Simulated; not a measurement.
# Sm2Pt6, PBE: a self-consistent calculation at fixed positions

Program: an electronic-structure code (development build), plane waves with its own PAW datasets. The cell matches entry 2310230 of the Crystallography Open Database, at 0.972 times its volume per atom.

## Input

Lengths are in Å, energies in eV and positions fractional. Keys for the starting density, mixing and convergence are left out.

```yaml
crystal:
  lattice:
    - [4.02521611, 0.0, 4.02521611]
    - [0.0, 4.02521611, 0.0]
    - [4.02521611, 0.0, -4.02521611]
  symmetry: { detect: false, time_reversal: true }
  atoms:
    - { symbol: Sm, position: [0.0, 0.0, 0.0], spin: 5.0 }
    - { symbol: Sm, position: [0.5, 0.0, 0.5], spin: 5.0 }
    - { symbol: Pt, position: [0.25, 0.5, 0.75] }
    - { symbol: Pt, position: [0.75, 0.5, 0.25] }
    - { symbol: Pt, position: [0.0, 0.0, 0.5] }
    - { symbol: Pt, position: [0.5, 0.0, 0.0] }
    - { symbol: Pt, position: [0.25, 0.5, 0.25] }
    - { symbol: Pt, position: [0.75, 0.5, 0.75] }
kpoints:
  mp_grid: { grid: [3, 5, 3], shift: [0.5, 0.5, 0.5] }
magnetization:
  spin_polarized: true
scf:
  occupations: { method: fermi_dirac, width: 0.0349 }
  lower_state_search: "off"
hamiltonian:
  pseudopotentials: { kind: paw }
  xc: pbe
basis:
  ecutwfc: 420
```

## Result

- Free energy: -91631.6929 eV per cell, -11453.9616 eV per atom (its zero depends on the PAW datasets)
- Energy extrapolated to zero smearing: -91631.6547 eV per cell
- Valence electrons: 140
- k-points at the start of the run: 23
- Spin: collinear
- Total spin moment of the cell: about 9.5 μB

Electrons near each atom are the smooth valence density's integral over a sphere (radii in Å: Sm 1.40, Pt 1.40). The spheres may overlap, only waves up to 11 Å⁻¹ are summed, and the values aren't ionic charges. The spin moments are the program's own, from other spheres that don't overlap.

| Atom | Electrons | Spin moment, μB |
|---|---|---|
| Sm 1 | 14.14 | 5.09 |
| Sm 2 | 14.14 | 5.09 |
| Pt 3 | 17.13 | -0.15 |
| Pt 4 | 17.13 | -0.15 |
| Pt 5 | 17.13 | -0.13 |
| Pt 6 | 17.13 | -0.13 |
| Pt 7 | 17.13 | -0.15 |
| Pt 8 | 17.13 | -0.15 |

Long-wave Fourier components of the smooth valence density, as its integral over the cell times exp(-iG·r), in electrons:

| h k l | d, Å | Re | Im |
|---|---|---|---|
| 0 1 0 | 4.025 | -4.79 | 0.00 |
| 1 0 1 | 4.025 | -4.78 | 0.00 |
| 1 0 -1 | 4.025 | -4.78 | 0.00 |
| 0 0 2 | 2.846 | -4.22 | 0.00 |
| 1 1 1 | 2.846 | -4.20 | 0.00 |
| 1 1 -1 | 2.846 | -4.20 | 0.00 |
| 1 -1 1 | 2.846 | -4.20 | 0.00 |
| 1 -1 -1 | 2.846 | -4.20 | 0.00 |
| 2 0 0 | 2.846 | -4.22 | 0.00 |
| 0 1 2 | 2.324 | 61.1 | 0.00 |
| 0 1 -2 | 2.324 | 61.1 | 0.00 |
| 2 1 0 | 2.324 | 61.1 | 0.00 |
| 2 -1 0 | 2.324 | 61.1 | 0.00 |
| 0 2 0 | 2.013 | 48.8 | 0.00 |

This state isn't known to be the ground state. An open f shell has many self-consistent states, and a run often ends in a higher one.
